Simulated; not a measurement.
# Ba2WNiO6, PBE: a self-consistent calculation at fixed positions

Program: an electronic-structure code (development build), plane waves with its own PAW datasets. The cell is strained, with displaced atoms. It was generated, and needn't be a real material.

## Input

Lengths are in Å, energies in eV and positions fractional. Keys for the starting density, mixing and convergence are left out.

```yaml
crystal:
  lattice:
    - [0.000884, 4.011973, 4.012202]
    - [4.01914, -0.00214, 4.015226]
    - [4.019121, 4.014978, -0.002121]
  atoms:
    - { symbol: Ba, position: [0.247446, 0.256504, 0.247092] }
    - { symbol: Ba, position: [0.750518, 0.740562, 0.75742] }
    - { symbol: W, position: [0.006424, 0.997861, 0.002513] }
    - { symbol: Ni, position: [0.499927, 0.494194, 0.506244] }
    - { symbol: O, position: [0.757683, 0.24917, 0.240411] }
    - { symbol: O, position: [0.245108, 0.74808, 0.257555] }
    - { symbol: O, position: [0.237276, 0.751962, 0.763658] }
    - { symbol: O, position: [0.75236, 0.245831, 0.753779] }
    - { symbol: O, position: [0.247804, 0.247333, 0.746187] }
    - { symbol: O, position: [0.755952, 0.754091, 0.241789] }
kpoints:
  mp_grid: { grid: [4, 4, 4], shift: [0.0, 0.5, 0.5] }
magnetization:
  spin_polarized: false
scf:
  occupations: { method: fermi_dirac }
  lower_state_search: "off"
hamiltonian:
  pseudopotentials: { kind: paw }
  xc: pbe
basis:
  ecutwfc: 420
```

## Result

- Free energy: -31535.4001 eV per cell, -3153.5400 eV per atom (its zero depends on the PAW datasets)
- Energy extrapolated to zero smearing: -31535.3285 eV per cell
- Valence electrons: 88
- k-points at the start of the run: 32
- Spin: not polarised

Electrons near each atom are the smooth valence density's integral over a sphere (radii in Å: Ba 1.40, W 1.40, Ni 1.38, O 0.95). The spheres may overlap, only waves up to 11 Å⁻¹ are summed, and the values aren't ionic charges.

| Atom | Electrons |
|---|---|
| Ba 1 | 7.41 |
| Ba 2 | 7.41 |
| W 3 | 13.06 |
| Ni 4 | 17.84 |
| O 5 | 5.71 |
| O 6 | 5.71 |
| O 7 | 5.72 |
| O 8 | 5.70 |
| O 9 | 5.71 |
| O 10 | 5.70 |

Long-wave Fourier components of the smooth valence density, as its integral over the cell times exp(-iG·r), in electrons:

| h k l | d, Å | Re | Im |
|---|---|---|---|
| 0 1 0 | 4.639 | -5.74 | -0.45 |
| 0 0 1 | 4.639 | -4.32 | 0.45 |
| 1 1 1 | 4.636 | -4.86 | -0.36 |
| 1 0 0 | 4.635 | -4.21 | -0.37 |
| 0 1 1 | 4.019 | 24.1 | 0.33 |
| 1 1 0 | 4.015 | 24.0 | 0.72 |
| 1 0 1 | 4.014 | 24.0 | -0.43 |
| 0 1 -1 | 2.841 | 17.3 | 1.31 |
| 1 2 1 | 2.841 | 17.3 | 0.30 |
| 1 1 2 | 2.841 | 17.3 | -0.01 |
| 1 0 -1 | 2.840 | 17.4 | 1.05 |
| 1 -1 0 | 2.840 | 17.3 | -0.99 |
| 2 1 1 | 2.837 | 17.3 | -0.48 |
| 0 2 1 | 2.423 | -6.62 | -0.32 |

This state isn't known to be the ground state.
